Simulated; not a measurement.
# S4Cu2Al2, PBE +U: a self-consistent calculation at fixed positions

Program: an electronic-structure code (development build), plane waves with its own PAW datasets. The cell is a known structure type with other elements put in, then strained and with its atoms displaced. It was generated, and needn't be a real material.

## Input

Lengths are in Å, energies in eV and positions fractional. Keys for the starting density, mixing and convergence are left out.

```yaml
crystal:
  lattice:
    - [0.038083, 5.428993, 0.009724]
    - [5.301172, 0.038083, 0.036086]
    - [2.634544, 2.724084, -5.364452]
  atoms:
    - { symbol: S, position: [0.411811, 0.414439, 0.73439] }
    - { symbol: S, position: [0.609915, 0.151426, 0.276881] }
    - { symbol: S, position: [0.870462, 0.868291, 0.703465] }
    - { symbol: S, position: [0.145199, 0.627795, 0.2262] }
    - { symbol: Cu, position: [0.933165, 0.966576, 0.02078], spin: 1, spin_axis: [0.17747, -0.93187, 0.31642] }
    - { symbol: Cu, position: [0.782056, 0.312333, 0.442151], spin: 1, spin_axis: [-0.09444, -0.96845, 0.23061] }
    - { symbol: Al, position: [0.485229, 0.516137, 0.994445] }
    - { symbol: Al, position: [0.232599, 0.757232, 0.515803] }
kpoints:
  mp_grid: { grid: [4, 4, 4], shift: [0.0, 0.0, 0.5] }
magnetization:
  noncollinear: true
  spin_orbit: false
scf:
  occupations: { method: gaussian, width: 0.0279 }
hamiltonian:
  pseudopotentials: { kind: paw }
  xc: pbe
  hubbard:
    projectors: all-electron-ortho-atomic
    sites: [{ species: Cu, l: d, u_eff: 4.15 }]
basis:
  ecutwfc: 420
```

## Result

- Free energy: -17938.0835 eV per cell, -2242.2604 eV per atom (its zero depends on the PAW datasets)
- Energy extrapolated to zero smearing: -17938.0835 eV per cell
- Valence electrons: 68
- k-points at the start of the run: 64
- Spin: spinor wavefunctions, with every site's spin moment under 0.01 μB

Electrons near each atom are the smooth valence density's integral over a sphere (radii in Å: S 1.32, Cu 1.40, Al 1.40). The spheres may overlap, only waves up to 11 Å⁻¹ are summed, and the values aren't ionic charges.

| Atom | Electrons |
|---|---|
| S 1 | 5.50 |
| S 2 | 5.55 |
| S 3 | 5.57 |
| S 4 | 5.63 |
| Cu 5 | 18.37 |
| Cu 6 | 19.01 |
| Al 7 | 2.62 |
| Al 8 | 2.41 |

Eigenvalues of the Hubbard occupation matrices (spin and orbital together):

- Cu 5 3d: 0.98 0.98 0.99 0.99 0.99 0.99 0.99 0.99 0.99 0.99
- Cu 6 3d: 0.97 0.97 0.98 0.98 0.99 0.99 0.99 0.99 0.99 0.99

Long-wave Fourier components of the smooth valence density, as the integral over the cell of the density times exp(-iG·r), in electrons:

| h k l | d, Å | Re | Im |
|---|---|---|---|
| 0 0 1 | 5.387 | -0.88 | -8.25 |
| 1 0 0 | 4.855 | 16.2 | 22.1 |
| 1 0 1 | 4.841 | 16.6 | -12.5 |
| 0 1 0 | 4.781 | 7.40 | -9.96 |
| 0 1 1 | 4.731 | 13.0 | 16.8 |
| 1 1 1 | 3.820 | -1.09 | 10.6 |
| 1 -1 0 | 3.766 | 0.18 | -0.18 |
| 1 1 0 | 3.134 | 27.1 | 11.5 |
| 1 1 2 | 3.098 | 29.7 | -3.03 |
| 1 -1 1 | 3.097 | 26.9 | 20.3 |
| 1 -1 -1 | 3.076 | 28.7 | -7.99 |
| 1 0 -1 | 3.000 | 5.24 | -5.29 |
| 0 1 -1 | 2.992 | 23.3 | 15.6 |
| 1 0 2 | 2.990 | 7.32 | 12.9 |

This state isn't known to be the ground state.
